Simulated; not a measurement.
# C2Cl6F6Si2, r2SCAN: a self-consistent calculation at fixed positions

Program: an electronic-structure code (development build), plane waves with its own PAW datasets. The cell is disordered. It was generated, and needn't be a real material.

## Input

Lengths are in Å, energies in eV and positions fractional. Keys for the starting density, mixing and convergence are left out.

```yaml
crystal:
  lattice:
    - [6.975408, 0.761215, 0.411662]
    - [-1.187248, 7.601851, 1.265963]
    - [0.247828, 0.576622, 7.112397]
  atoms:
    - { symbol: C, position: [0.880556, 0.671284, 0.810898] }
    - { symbol: C, position: [0.708263, 0.279613, 0.728362] }
    - { symbol: Cl, position: [0.335596, 0.762643, 0.199521] }
    - { symbol: Cl, position: [0.738968, 0.341699, 0.300632] }
    - { symbol: Cl, position: [0.449073, 0.529065, 0.861793] }
    - { symbol: Cl, position: [0.040316, 0.323331, 0.942] }
    - { symbol: F, position: [0.394399, 0.236433, 0.582857] }
    - { symbol: F, position: [0.351384, 0.395106, 0.259055] }
    - { symbol: Cl, position: [0.243645, 0.892487, 0.761716] }
    - { symbol: Cl, position: [0.690887, 0.690558, 0.456059] }
    - { symbol: Si, position: [0.785095, 0.951975, 0.029485] }
    - { symbol: Si, position: [0.057238, 0.041247, 0.357826] }
    - { symbol: F, position: [0.459275, 0.009468, 0.397093] }
    - { symbol: F, position: [0.461812, 0.171199, 0.063839] }
    - { symbol: F, position: [0.659589, 0.961515, 0.656908] }
    - { symbol: F, position: [0.133889, 0.596698, 0.559646] }
kpoints:
  mp_grid: { grid: [3, 3, 3], shift: [0.5, 0.5, 0.5] }
magnetization:
  spin_polarized: false
scf:
  occupations: { method: fermi_dirac }
  lower_state_search: "off"
hamiltonian:
  pseudopotentials: { kind: paw }
  xc: r2scan
basis:
  ecutwfc: 500
```

## Result

- Free energy: -13103.4032 eV per cell, -818.9627 eV per atom (its zero depends on the PAW datasets)
- Energy extrapolated to zero smearing: -13103.0496 eV per cell
- Valence electrons: 100
- k-points at the start of the run: 14
- Spin: not polarised

Electrons near each atom are the smooth valence density's integral over a sphere (radii in Å: C 1.06, Cl 1.28, F 0.96, Si 1.40). The spheres may overlap, only waves up to 11 Å⁻¹ are summed, and the values aren't ionic charges.

| Atom | Electrons |
|---|---|
| C 1 | 2.67 |
| C 2 | 2.63 |
| Cl 3 | 5.84 |
| Cl 4 | 5.86 |
| Cl 5 | 5.80 |
| Cl 6 | 5.91 |
| F 7 | 6.41 |
| F 8 | 6.41 |
| Cl 9 | 5.85 |
| Cl 10 | 5.88 |
| Si 11 | 2.18 |
| Si 12 | 2.11 |
| F 13 | 6.43 |
| F 14 | 6.46 |
| F 15 | 6.48 |
| F 16 | 6.45 |

Long-wave Fourier components of the smooth valence density, as its integral over the cell times exp(-iG·r), in electrons:

| h k l | d, Å | Re | Im |
|---|---|---|---|
| 0 1 0 | 7.564 | 0.19 | -5.84 |
| 1 0 0 | 6.979 | -22.3 | -8.07 |
| 0 0 1 | 6.895 | -9.53 | 1.51 |
| 0 1 1 | 5.842 | -9.29 | -4.89 |
| 1 -1 0 | 5.295 | -8.75 | -4.16 |
| 1 0 1 | 5.209 | 1.57 | 4.74 |
| 1 1 0 | 4.978 | -8.73 | 11.0 |
| 1 0 -1 | 4.649 | 7.69 | -10.2 |
| 1 1 1 | 4.590 | 5.78 | -7.75 |
| 0 1 -1 | 4.578 | 2.87 | -8.73 |
| 1 -1 -1 | 4.377 | 5.23 | 4.39 |
| 1 -1 1 | 4.042 | 2.57 | 2.88 |
| 0 2 0 | 3.782 | -2.68 | 3.22 |
| 0 2 1 | 3.713 | -1.37 | 8.48 |

This state isn't known to be the ground state.
